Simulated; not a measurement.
# Mg2Cu3O6, PBE: a self-consistent calculation at fixed positions

Program: an electronic-structure code (development build), plane waves with its own PAW datasets. The cell is a crystal's, with a point defect. It was generated, and needn't be a real material.

## Input

Lengths are in Å, energies in eV and positions fractional. Keys for the starting density, mixing and convergence are left out.

```yaml
crystal:
  lattice:
    - [4.010104, 0.057508, -0.047482]
    - [0.134425, 9.515645, -0.001926]
    - [-0.037867, -0.000657, 3.287455]
  atoms:
    - { symbol: Mg, position: [0.253163, 0.257327, 0.375816] }
    - { symbol: Mg, position: [0.752268, 0.758168, 0.655393] }
    - { symbol: Cu, position: [0.73757, 0.090972, 0.808365] }
    - { symbol: Cu, position: [0.760207, 0.398055, 0.860354] }
    - { symbol: Cu, position: [0.232992, 0.911289, 0.176885] }
    - { symbol: O, position: [0.730913, 0.258432, 0.436202] }
    - { symbol: O, position: [0.24902, 0.758466, 0.55004] }
    - { symbol: O, position: [0.251183, 0.082909, 0.889689] }
    - { symbol: O, position: [0.220406, 0.403302, 0.858476] }
    - { symbol: O, position: [0.729129, 0.916635, 0.162297] }
    - { symbol: O, position: [0.736288, 0.601906, 0.130808] }
kpoints:
  mp_grid: { grid: [5, 2, 6], shift: [0.0, 0.5, 0.0] }
magnetization:
  spin_polarized: false
scf:
  occupations: { method: fermi_dirac }
  lower_state_search: "off"
hamiltonian:
  pseudopotentials: { kind: paw }
  xc: pbe
basis:
  ecutwfc: 420
```

## Result

- Free energy: -27123.8889 eV per cell, -2465.8081 eV per atom (its zero depends on the PAW datasets)
- Energy extrapolated to zero smearing: -27123.7575 eV per cell
- Valence electrons: 113
- k-points at the start of the run: 30
- Spin: not polarised

Electrons near each atom are the smooth valence density's integral over a sphere (radii in Å: Mg 1.40, Cu 1.40, O 0.95). The spheres may overlap, only waves up to 11 Å⁻¹ are summed, and the values aren't ionic charges.

| Atom | Electrons |
|---|---|
| Mg 1 | 9.56 |
| Mg 2 | 9.39 |
| Cu 3 | 18.75 |
| Cu 4 | 18.83 |
| Cu 5 | 19.06 |
| O 6 | 5.70 |
| O 7 | 5.56 |
| O 8 | 5.65 |
| O 9 | 5.60 |
| O 10 | 5.65 |
| O 11 | 5.39 |

Long-wave Fourier components of the smooth valence density, as its integral over the cell times exp(-iG·r), in electrons:

| h k l | d, Å | Re | Im |
|---|---|---|---|
| 0 1 0 | 9.513 | 16.9 | -11.0 |
| 0 2 0 | 4.756 | 0.59 | 18.4 |
| 1 0 0 | 4.008 | 0.66 | 15.8 |
| 1 1 0 | 3.732 | 8.46 | -11.5 |
| 1 -1 0 | 3.657 | -11.2 | -12.9 |
| 0 0 1 | 3.287 | 15.6 | 11.9 |
| 0 3 0 | 3.171 | 4.12 | -13.8 |
| 1 2 0 | 3.109 | 13.9 | 7.48 |
| 0 1 1 | 3.107 | 17.0 | -13.4 |
| 0 1 -1 | 3.107 | -11.5 | 4.56 |
| 1 -2 0 | 3.023 | -12.0 | -0.49 |
| 0 2 1 | 2.704 | 39.8 | 8.83 |
| 0 2 -1 | 2.704 | 15.8 | 4.38 |
| 1 0 -1 | 2.571 | 31.5 | 7.72 |

This state isn't known to be the ground state.
